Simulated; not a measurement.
# As4Pd12Fe2, r2SCAN: a self-consistent calculation at fixed positions

Program: an electronic-structure code (development build), plane waves with its own PAW datasets. The cell is a slab in vacuum. It was generated, and needn't be a real material.

## Input

Lengths are in Å, energies in eV and positions fractional. Keys for the starting density, mixing and convergence are left out.

```yaml
crystal:
  lattice:
    - [6.870673, 0.0, 0.0]
    - [0.021896, -3.504915, 0.0]
    - [0.0, 0.0, 26.683177]
  atoms:
    - { symbol: As, position: [0.950914, 0.993382, 0.124799] }
    - { symbol: As, position: [0.43947, 0.948058, 0.349933] }
    - { symbol: As, position: [0.433918, 0.977139, 0.04947] }
    - { symbol: As, position: [0.952663, 0.95615, 0.272527] }
    - { symbol: Pd, position: [0.68829, 0.974629, 0.197164], spin: 1.0 }
    - { symbol: Pd, position: [0.204738, 0.937227, 0.420389], spin: 1.0 }
    - { symbol: Pd, position: [0.314676, 0.973402, 0.141089], spin: 1.0 }
    - { symbol: Pd, position: [0.834261, 0.977809, 0.365494], spin: 1.0 }
    - { symbol: Pd, position: [0.835202, 0.993299, 0.026466], spin: 1.0 }
    - { symbol: Pd, position: [0.331206, 0.95216, 0.249464], spin: 1.0 }
    - { symbol: Pd, position: [0.050135, 0.460598, 0.195259], spin: -1.0 }
    - { symbol: Pd, position: [0.541388, 0.451069, 0.418286], spin: -1.0 }
    - { symbol: Pd, position: [0.131941, 0.504143, 0.062808], spin: -1.0 }
    - { symbol: Pd, position: [0.643177, 0.442399, 0.286859], spin: -1.0 }
    - { symbol: Pd, position: [0.638374, 0.465195, 0.105749], spin: -1.0 }
    - { symbol: Pd, position: [0.15373, 0.429415, 0.329833], spin: -1.0 }
    - { symbol: Fe, position: [0.450163, 0.47997, 0.198849], spin: -4.0 }
    - { symbol: Fe, position: [0.950426, 0.426959, 0.423214], spin: -4.0 }
kpoints:
  mp_grid: { grid: [3, 5, 1], shift: [0.0, 0.5, 0.0] }
magnetization:
  spin_polarized: true
scf:
  occupations: { method: fermi_dirac }
hamiltonian:
  pseudopotentials: { kind: paw }
  xc: r2scan
basis:
  ecutwfc: 500
```

## Result

- Free energy: -112257.8582 eV per cell, -6236.5477 eV per atom (its zero depends on the PAW datasets)
- Energy extrapolated to zero smearing: -112257.7004 eV per cell
- Valence electrons: 308
- k-points at the start of the run: 8
- Spin: collinear

Electrons near each atom are the smooth valence density's integral over a sphere (radii in Å: As 1.40, Pd 1.40, Fe 1.40). The spheres may overlap, only waves up to 11 Å⁻¹ are summed, and the values aren't ionic charges. The spin moments are the program's own, from other spheres that don't overlap.

| Atom | Electrons | Spin moment, μB |
|---|---|---|
| As 1 | 14.08 | 0.00 |
| As 2 | 14.11 | 0.00 |
| As 3 | 13.87 | 0.00 |
| As 4 | 14.03 | 0.00 |
| Pd 5 | 17.43 | -0.28 |
| Pd 6 | 17.34 | -0.23 |
| Pd 7 | 17.43 | -0.20 |
| Pd 8 | 17.36 | -0.25 |
| Pd 9 | 17.04 | 0.03 |
| Pd 10 | 17.47 | -0.31 |
| Pd 11 | 17.27 | -0.06 |
| Pd 12 | 17.16 | -0.07 |
| Pd 13 | 17.17 | 0.01 |
| Pd 14 | 17.20 | -0.08 |
| Pd 15 | 17.18 | -0.06 |
| Pd 16 | 17.25 | -0.05 |
| Fe 17 | 15.92 | -3.47 |
| Fe 18 | 15.32 | -3.50 |

Long-wave Fourier components of the smooth valence density, as its integral over the cell times exp(-iG·r), in electrons:

| h k l | d, Å | Re | Im |
|---|---|---|---|
| 0 0 1 | 26.683 | 20.4 | -215 |
| 0 0 2 | 13.342 | -34.2 | -6.31 |
| 0 0 3 | 8.894 | 13.8 | -61.2 |
| 1 0 0 | 6.870 | 0.74 | -5.28 |
| 0 0 4 | 6.671 | -30.5 | 1.72 |
| 1 0 1 | 6.654 | -8.87 | 10.2 |
| 1 0 -1 | 6.654 | 3.74 | 0.18 |
| 1 0 2 | 6.108 | 11.9 | 11.8 |
| 1 0 -2 | 6.108 | 14.1 | -3.38 |
| 1 0 3 | 5.437 | 6.39 | -2.08 |
| 1 0 -3 | 5.437 | 12.6 | 19.3 |
| 0 0 5 | 5.337 | 32.6 | -27.2 |
| 1 0 4 | 4.786 | 2.58 | 0.14 |
| 1 0 -4 | 4.786 | -6.58 | 9.28 |

This state isn't known to be the ground state.
